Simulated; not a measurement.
# K2Cu2S8Ho4, a composed functional: a self-consistent calculation at fixed positions

Program: an electronic-structure code (development build), plane waves with its own PAW datasets. The cell is strained, with displaced atoms. It was generated, and needn't be a real material.

## Input

Lengths are in Å, energies in eV and positions fractional. Keys for the starting density, mixing and convergence are left out.

```yaml
crystal:
  lattice:
    - [3.920505, 0.023851, -0.077049]
    - [1.919875, -6.734123, -0.041341]
    - [0.267059, -0.005766, -13.829944]
  atoms:
    - { symbol: K, position: [0.122111, 0.766748, 0.754178] }
    - { symbol: K, position: [0.888396, 0.219928, 0.250046] }
    - { symbol: Cu, position: [0.827429, 0.327407, 0.751903] }
    - { symbol: Cu, position: [0.168344, 0.674531, 0.251793] }
    - { symbol: S, position: [0.265407, 0.465888, 0.38278] }
    - { symbol: S, position: [0.726179, 0.524123, 0.886402] }
    - { symbol: S, position: [0.73873, 0.528108, 0.609788] }
    - { symbol: S, position: [0.246767, 0.473745, 0.109884] }
    - { symbol: Ho, position: [0.370246, 0.274207, 0.938428] }
    - { symbol: Ho, position: [0.628939, 0.736907, 0.430863] }
    - { symbol: Ho, position: [0.634395, 0.738476, 0.063218] }
    - { symbol: Ho, position: [0.370465, 0.267709, 0.559123] }
    - { symbol: S, position: [0.437577, 0.130117, 0.748811] }
    - { symbol: S, position: [0.5632, 0.87348, 0.248029] }
    - { symbol: S, position: [0.985834, 0.001565, 0.997591] }
    - { symbol: S, position: [0.990084, 0.998502, 0.497665] }
kpoints:
  mp_grid: { grid: [5, 3, 2], shift: [0.5, 0.0, 0.0] }
magnetization:
  spin_polarized: false
scf:
  occupations: { method: fermi_dirac }
  lower_state_search: "off"
hamiltonian:
  pseudopotentials: { kind: paw }
  xc: { exchange: { b88: 0.34, rpw86: 0.66 }, correlation: pbesol }
basis:
  ecutwfc: 420
```

## Result

- Free energy: -69299.3052 eV per cell, -4331.2066 eV per atom (its zero depends on the PAW datasets)
- Energy extrapolated to zero smearing: -69297.9601 eV per cell
- Valence electrons: 188
- k-points at the start of the run: 16
- Spin: not polarised

Electrons near each atom are the smooth valence density's integral over a sphere (radii in Å: K 1.40, Cu 1.40, S 1.32, Ho 1.40). The spheres may overlap, only waves up to 11 Å⁻¹ are summed, and the values aren't ionic charges.

| Atom | Electrons |
|---|---|
| K 1 | 7.86 |
| K 2 | 7.88 |
| Cu 3 | 18.67 |
| Cu 4 | 18.68 |
| S 5 | 5.43 |
| S 6 | 5.46 |
| S 7 | 5.40 |
| S 8 | 5.43 |
| Ho 9 | 18.94 |
| Ho 10 | 18.92 |
| Ho 11 | 18.92 |
| Ho 12 | 18.90 |
| S 13 | 5.39 |
| S 14 | 5.44 |
| S 15 | 5.36 |
| S 16 | 5.36 |

Long-wave Fourier components of the smooth valence density, as the integral over the cell of the density times exp(-iG·r), in electrons:

| h k l | d, Å | Re | Im |
|---|---|---|---|
| 0 0 1 | 13.822 | 0.54 | -1.47 |
| 0 0 2 | 6.911 | 4.69 | 2.82 |
| 0 1 0 | 6.746 | -24.9 | 0.07 |
| 0 1 1 | 6.065 | 48.8 | -1.14 |
| 0 1 -1 | 6.059 | -50.1 | 1.80 |
| 0 1 2 | 4.830 | 8.10 | -2.70 |
| 0 1 -2 | 4.824 | 9.09 | -0.79 |
| 0 0 3 | 4.607 | 0.71 | -1.12 |
| 0 1 3 | 3.807 | 33.0 | 1.57 |
| 0 1 -3 | 3.803 | -34.0 | 3.30 |
| 1 0 0 | 3.775 | -18.4 | 0.74 |
| 1 1 0 | 3.751 | -14.3 | 2.18 |
| 1 0 1 | 3.676 | -8.39 | 0.31 |
| 1 1 1 | 3.655 | 7.17 | 2.35 |

This state isn't known to be the ground state. Spin polarisation was switched off, and a magnetic state may lie much lower.
